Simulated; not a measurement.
# S7P2Hg2, PBE: a self-consistent calculation at fixed positions

Program: an electronic-structure code (development build), plane waves with its own PAW datasets. The cell is strained, with displaced atoms. It was generated, and needn't be a real material.

## Input

Lengths are in Å, energies in eV and positions fractional. Keys for the starting density, mixing and convergence are left out.

```yaml
crystal:
  lattice:
    - [0.093506, 5.571978, -0.055866]
    - [5.510853, -2.698637, 0.117409]
    - [1.854845, 0.106898, -7.494177]
  atoms:
    - { symbol: S, position: [0.823187, 0.015148, 0.788061] }
    - { symbol: S, position: [0.728587, 0.945619, 0.2315] }
    - { symbol: S, position: [0.635436, 0.504261, 0.637326] }
    - { symbol: S, position: [0.07177, 0.482334, 0.363168] }
    - { symbol: P, position: [0.922553, 0.834882, 0.687261] }
    - { symbol: P, position: [0.107939, 0.192146, 0.27928] }
    - { symbol: Hg, position: [0.185459, 0.410134, 0.799298] }
    - { symbol: Hg, position: [0.815149, 0.610202, 0.225364] }
    - { symbol: S, position: [0.090968, 0.753161, 0.913331] }
    - { symbol: S, position: [0.386539, 0.239747, 0.106274] }
    - { symbol: S, position: [0.242129, 0.04901, 0.483288] }
kpoints:
  mp_grid: { grid: [4, 4, 3], shift: [0.0, 0.0, 0.0] }
magnetization:
  spin_polarized: false
scf:
  occupations: { method: fermi_dirac }
  lower_state_search: "off"
hamiltonian:
  pseudopotentials: { kind: paw }
  xc: pbe
basis:
  ecutwfc: 420
```

## Result

- Free energy: -35450.2190 eV per cell, -3222.7472 eV per atom (its zero depends on the PAW datasets)
- Energy extrapolated to zero smearing: -35450.2187 eV per cell
- Valence electrons: 92
- k-points at the start of the run: 26
- Spin: not polarised

Electrons near each atom are the smooth valence density's integral over a sphere (radii in Å: S 1.32, P 1.39, Hg 1.40). The spheres may overlap, only waves up to 11 Å⁻¹ are summed, and the values aren't ionic charges.

| Atom | Electrons |
|---|---|
| S 1 | 5.95 |
| S 2 | 5.48 |
| S 3 | 5.37 |
| S 4 | 5.71 |
| P 5 | 6.09 |
| P 6 | 5.85 |
| Hg 7 | 18.56 |
| Hg 8 | 18.93 |
| S 9 | 5.43 |
| S 10 | 5.57 |
| S 11 | 5.67 |

Long-wave Fourier components of the smooth valence density, as the integral over the cell of the density times exp(-iG·r), in electrons:

| h k l | d, Å | Re | Im |
|---|---|---|---|
| 0 0 1 | 7.522 | 4.48 | -2.04 |
| 0 1 0 | 5.415 | -19.8 | 0.86 |
| 1 0 0 | 5.007 | 21.6 | -0.41 |
| 0 1 1 | 4.952 | 5.80 | -0.45 |
| 1 -1 0 | 4.899 | 16.4 | -3.31 |
| 1 0 1 | 4.426 | 22.3 | -0.88 |
| 1 -1 -1 | 4.271 | 22.7 | 2.39 |
| 0 1 -1 | 3.991 | -12.8 | 1.05 |
| 1 -1 1 | 3.958 | -22.7 | 2.89 |
| 1 0 -1 | 3.951 | -18.5 | -2.79 |
| 0 0 2 | 3.761 | -31.5 | 4.54 |
| 0 1 2 | 3.475 | 20.2 | -5.55 |
| 1 0 2 | 3.201 | 2.83 | -0.17 |
| 1 -1 -2 | 3.111 | 7.27 | -0.54 |

This state isn't known to be the ground state.
